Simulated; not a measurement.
# F8Pt2Y2, r2SCAN: a self-consistent calculation at fixed positions

Program: an electronic-structure code (development build), plane waves with its own PAW datasets. The cell is a known structure type with other elements put in, then strained and with its atoms displaced. It was generated, and needn't be a real material.

## Input

Lengths are in Å, energies in eV and positions fractional. Keys for the starting density, mixing and convergence are left out.

```yaml
crystal:
  lattice:
    - [-5.762689, 0.009917, 0.000346]
    - [-0.000252, -0.000275, 4.153142]
    - [-0.012767, 7.326138, 2.076088]
  atoms:
    - { symbol: F, position: [0.970578, 0.078452, 0.839347] }
    - { symbol: F, position: [0.481248, 0.913118, 0.160895] }
    - { symbol: F, position: [0.274182, 0.667464, 0.660197] }
    - { symbol: F, position: [0.776612, 0.329669, 0.343804] }
    - { symbol: Pt, position: [0.994765, 0.599194, 0.824348] }
    - { symbol: Pt, position: [0.49331, 0.396425, 0.175518] }
    - { symbol: "Y", position: [0.538096, 0.155159, 0.687274] }
    - { symbol: "Y", position: [0.017761, 0.822728, 0.300564] }
    - { symbol: F, position: [0.781758, 0.698343, 0.614005] }
    - { symbol: F, position: [0.291076, 0.275337, 0.407624] }
    - { symbol: F, position: [0.152431, 0.475557, 0.05523] }
    - { symbol: F, position: [0.647902, 0.517932, 0.92721] }
kpoints:
  mp_grid: { grid: [3, 5, 3], shift: [0.0, 0.0, 0.5] }
magnetization:
  spin_polarized: false
scf:
  occupations: { method: fermi_dirac }
  lower_state_search: "off"
hamiltonian:
  pseudopotentials: { kind: paw }
  xc: r2scan
basis:
  ecutwfc: 500
```

## Result

- Free energy: -39269.8104 eV per cell, -3272.4842 eV per atom (its zero depends on the PAW datasets)
- Energy extrapolated to zero smearing: -39269.7152 eV per cell
- Valence electrons: 114
- k-points at the start of the run: 23
- Spin: not polarised

Electrons near each atom are the smooth valence density's integral over a sphere (radii in Å: F 0.96, Pt 1.40, Y 1.40). The spheres may overlap, only waves up to 11 Å⁻¹ are summed, and the values aren't ionic charges.

| Atom | Electrons |
|---|---|
| F 1 | 6.76 |
| F 2 | 6.75 |
| F 3 | 6.76 |
| F 4 | 6.75 |
| Pt 5 | 17.50 |
| Pt 6 | 17.29 |
| Y 7 | 8.51 |
| Y 8 | 8.52 |
| F 9 | 6.78 |
| F 10 | 6.74 |
| F 11 | 6.79 |
| F 12 | 6.76 |

Long-wave Fourier components of the smooth valence density, as its integral over the cell times exp(-iG·r), in electrons:

| h k l | d, Å | Re | Im |
|---|---|---|---|
| 0 0 1 | 7.326 | 9.90 | 1.25 |
| 1 0 0 | 5.763 | -0.35 | 1.28 |
| 1 0 1 | 4.537 | -5.07 | 19.5 |
| 1 0 -1 | 4.522 | 6.59 | -19.8 |
| 0 1 0 | 3.996 | -25.2 | -0.12 |
| 0 1 1 | 3.996 | -26.9 | -0.06 |
| 0 0 2 | 3.663 | -23.0 | -0.17 |
| 1 1 1 | 3.285 | 1.78 | -11.5 |
| 1 -1 0 | 3.285 | -0.57 | -17.7 |
| 1 1 0 | 3.282 | -0.77 | 18.0 |
| 1 -1 -1 | 3.282 | 0.51 | 13.8 |
| 0 1 -1 | 3.164 | 3.77 | 1.58 |
| 0 1 2 | 3.164 | 2.84 | -3.32 |
| 1 0 2 | 3.096 | -7.69 | 27.0 |

This state isn't known to be the ground state.
